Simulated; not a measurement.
# ErV2O8K3, r2SCAN: a self-consistent calculation at fixed positions

Program: an electronic-structure code (development build), plane waves with its own PAW datasets. The cell is strained, with displaced atoms. It was generated, and needn't be a real material.

## Input

Lengths are in Å, energies in eV and positions fractional. Keys for the starting density, mixing and convergence are left out.

```yaml
crystal:
  lattice:
    - [6.05819731, 2.249e-05, -0.0526615]
    - [-3.02907918, 5.25624385, 0.0043437]
    - [-0.06809954, -0.03283122, 7.77968012]
  atoms:
    - { symbol: Er, position: [0.9801705, 0.01479448, 0.48672703] }
    - { symbol: V, position: [0.67573093, 0.34691094, 0.74018751] }
    - { symbol: V, position: [0.34396151, 0.67245972, 0.24209546] }
    - { symbol: O, position: [0.66963258, 0.30846711, 0.95818676] }
    - { symbol: O, position: [0.33955511, 0.66029219, 0.02517148] }
    - { symbol: O, position: [0.3443613, 0.19032732, 0.65340406] }
    - { symbol: O, position: [0.84816256, 0.19719761, 0.67852474] }
    - { symbol: O, position: [0.84997611, 0.66464952, 0.66178322] }
    - { symbol: O, position: [0.15790317, 0.3430877, 0.32598755] }
    - { symbol: O, position: [0.18025852, 0.80350841, 0.3183726] }
    - { symbol: O, position: [0.65539767, 0.86077201, 0.32209221] }
    - { symbol: K, position: [0.66975086, 0.33539473, 0.2952532] }
    - { symbol: K, position: [0.33631306, 0.68567915, 0.69818035] }
    - { symbol: K, position: [0.98747965, 0.99137807, 0.99337695] }
kpoints:
  mp_grid: { grid: [4, 4, 3], shift: [0.0, 0.0, 0.0] }
magnetization:
  spin_polarized: false
scf:
  occupations: { method: fermi_dirac }
  lower_state_search: standard
hamiltonian:
  pseudopotentials: { kind: paw }
  xc: r2scan
basis:
  ecutwfc: 500
```

## Result

- Free energy: -27122.8174 eV per cell, -1937.3441 eV per atom (its zero depends on the PAW datasets)
- Energy extrapolated to zero smearing: -27122.6163 eV per cell
- Valence electrons: 123
- k-points at the start of the run: 26
- Spin: not polarised

Electrons near each atom are the smooth valence density's integral over a sphere (radii in Å: Er 1.40, V 1.40, O 0.95, K 1.40). The spheres may overlap, only waves up to 11 Å⁻¹ are summed, and the values aren't ionic charges.

| Atom | Electrons |
|---|---|
| Er 1 | 20.04 |
| V 2 | 14.00 |
| V 3 | 14.52 |
| O 4 | 5.65 |
| O 5 | 5.68 |
| O 6 | 5.65 |
| O 7 | 5.71 |
| O 8 | 5.69 |
| O 9 | 5.70 |
| O 10 | 5.74 |
| O 11 | 5.77 |
| K 12 | 7.83 |
| K 13 | 7.84 |
| K 14 | 7.78 |

Long-wave Fourier components of the smooth valence density, as its integral over the cell times exp(-iG·r), in electrons:

| h k l | d, Å | Re | Im |
|---|---|---|---|
| 0 0 1 | 7.779 | -22.3 | -1.54 |
| 0 1 0 | 5.256 | 6.26 | -1.57 |
| 1 -1 0 | 5.249 | 3.09 | 6.02 |
| 1 0 0 | 5.248 | 7.56 | 3.08 |
| 1 0 -1 | 4.390 | 0.19 | -2.39 |
| 1 -1 -1 | 4.373 | -34.2 | -1.25 |
| 0 1 -1 | 4.372 | -31.7 | 5.68 |
| 0 1 1 | 4.338 | 1.96 | 0.30 |
| 1 -1 1 | 4.329 | 3.44 | -1.98 |
| 1 0 1 | 4.312 | -32.8 | -1.30 |
| 0 0 2 | 3.889 | -13.9 | 0.40 |
| 1 0 -2 | 3.154 | 27.5 | -1.97 |
| 1 -1 -2 | 3.141 | 29.5 | 1.08 |
| 0 1 -2 | 3.139 | 24.6 | -6.42 |

This state isn't known to be the ground state.
